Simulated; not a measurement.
# Rh3Sc, PBE0 with spin-orbit coupling: a self-consistent calculation at fixed positions

Program: an electronic-structure code (development build), plane waves with its own PAW datasets. The cell matches entry 2310176 of the Crystallography Open Database, at 1.043 times its volume per atom.

## Input

Lengths are in Å, energies in eV and positions fractional. Keys for the starting density, mixing and convergence are left out.

```yaml
crystal:
  lattice:
    - [3.955451, 0.0, 0.0]
    - [0.0, 3.955451, 0.0]
    - [0.0, 0.0, 3.955451]
  atoms:
    - { symbol: Rh, position: [0.0, 0.5, 0.5] }
    - { symbol: Rh, position: [0.5, 0.0, 0.5] }
    - { symbol: Rh, position: [0.5, 0.5, 0.0] }
    - { symbol: Sc, position: [0.0, 0.0, 0.0] }
kpoints:
  mp_grid: { grid: [3, 3, 3], shift: [0, 0, 0] }
magnetization:
  noncollinear: true
  spin_orbit: true
scf:
  occupations: { method: fermi_dirac }
hamiltonian:
  pseudopotentials: { kind: paw_fr }
  xc: pbe0
basis:
  ecutwfc: 420
```

## Result

The hybrid ran on the mesh above. Its free energy and density were then corrected to a 5×5×5 mesh, by adding the change that a PBE run showed between the two meshes.

- Free energy: -21348.4046 eV per cell, -5337.1012 eV per atom (its zero depends on the PAW datasets)
- Valence electrons: 62
- k-points at the start of the run: 4
- Spin: spinor wavefunctions, with every site's spin moment under 0.01 μB

Electrons near each atom are the smooth valence density's integral over a sphere (radii in Å: Rh 1.40, Sc 1.40). The spheres may overlap, only waves up to 11 Å⁻¹ are summed, and the values aren't ionic charges.

| Atom | Electrons |
|---|---|
| Rh 1 | 16.32 |
| Rh 2 | 16.32 |
| Rh 3 | 16.32 |
| Sc 4 | 9.69 |

Long-wave Fourier components of the smooth valence density, as its integral over the cell times exp(-iG·r), in electrons:

| h k l | d, Å | Re | Im |
|---|---|---|---|
| 0 0 1 | 3.955 | -5.23 | 0.00 |
| 0 1 0 | 3.955 | -5.23 | 0.00 |
| 1 0 0 | 3.955 | -5.23 | 0.00 |
| 0 1 1 | 2.797 | -4.19 | 0.00 |
| 0 1 -1 | 2.797 | -4.19 | 0.00 |
| 1 0 1 | 2.797 | -4.19 | 0.00 |
| 1 0 -1 | 2.797 | -4.19 | 0.00 |
| 1 1 0 | 2.797 | -4.19 | 0.00 |
| 1 -1 0 | 2.797 | -4.19 | 0.00 |
| 1 1 1 | 2.284 | 28.8 | 0.00 |
| 1 1 -1 | 2.284 | 28.8 | 0.00 |
| 1 -1 1 | 2.284 | 28.8 | 0.00 |
| 1 -1 -1 | 2.284 | 28.8 | 0.00 |
| 0 0 2 | 1.978 | 23.6 | 0.00 |

This state isn't known to be the ground state.
